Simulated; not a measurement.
# Cu2F4Lu2, r2SCAN: a self-consistent calculation at fixed positions

Program: an electronic-structure code (development build), plane waves with its own PAW datasets. The cell is a known structure type with other elements put in, then strained and with its atoms displaced. It was generated, and needn't be a real material.

## Input

Lengths are in Å, energies in eV and positions fractional. Keys for the starting density, mixing and convergence are left out.

```yaml
crystal:
  lattice:
    - [2.491116, 2.479388, 0.033385]
    - [2.441038, -2.429612, -0.011692]
    - [-0.039679, -0.081954, -8.788468]
  atoms:
    - { symbol: Cu, position: [0.30982, 0.212386, 0.493433] }
    - { symbol: Cu, position: [0.786302, 0.779119, 0.507251] }
    - { symbol: F, position: [0.261839, 0.16998, 0.993245] }
    - { symbol: F, position: [0.763822, 0.756418, 0.993827] }
    - { symbol: Lu, position: [0.224254, 0.766366, 0.771193] }
    - { symbol: Lu, position: [0.758727, 0.287925, 0.235812] }
    - { symbol: F, position: [0.255357, 0.769389, 0.376378] }
    - { symbol: F, position: [0.730315, 0.231784, 0.66411] }
kpoints:
  mp_grid: { grid: [5, 5, 2], shift: [0.0, 0.0, 0.0] }
magnetization:
  spin_polarized: false
scf:
  occupations: { method: fermi_dirac }
  lower_state_search: "off"
hamiltonian:
  pseudopotentials: { kind: paw }
  xc: r2scan
total_charge: -1
basis:
  ecutwfc: 500
```

## Result

- Free energy: -45974.1630 eV per cell, -5746.7704 eV per atom (its zero depends on the PAW datasets)
- Energy extrapolated to zero smearing: -45974.1114 eV per cell
- Valence electrons: 117
- k-points at the start of the run: 26
- Spin: not polarised

Electrons near each atom are the smooth valence density's integral over a sphere (radii in Å: Cu 1.40, F 0.96, Lu 1.40). The spheres may overlap, only waves up to 11 Å⁻¹ are summed, and the values aren't ionic charges.

| Atom | Electrons |
|---|---|
| Cu 1 | 19.36 |
| Cu 2 | 19.14 |
| F 3 | 6.73 |
| F 4 | 6.73 |
| Lu 5 | 22.89 |
| Lu 6 | 22.89 |
| F 7 | 6.83 |
| F 8 | 6.77 |

Long-wave Fourier components of the smooth valence density, as its integral over the cell times exp(-iG·r), in electrons:

| h k l | d, Å | Re | Im |
|---|---|---|---|
| 0 0 1 | 8.787 | -26.1 | 1.56 |
| 0 0 2 | 4.394 | 3.21 | 3.32 |
| 1 0 0 | 3.514 | 1.03 | 0.85 |
| 0 1 0 | 3.444 | 8.35 | 1.25 |
| 1 0 -1 | 3.285 | -22.5 | -2.17 |
| 1 0 1 | 3.241 | 28.6 | 1.51 |
| 0 1 1 | 3.214 | -31.7 | 6.47 |
| 0 1 -1 | 3.199 | 23.3 | -5.90 |
| 0 0 3 | 2.929 | -19.6 | -1.20 |
| 1 0 -2 | 2.771 | -24.1 | -2.54 |
| 0 1 2 | 2.720 | -3.74 | 4.70 |
| 1 0 2 | 2.719 | 13.9 | -2.17 |
| 0 1 -2 | 2.701 | 24.3 | 1.71 |
| 1 1 0 | 2.466 | 4.48 | 2.60 |

This state isn't known to be the ground state.
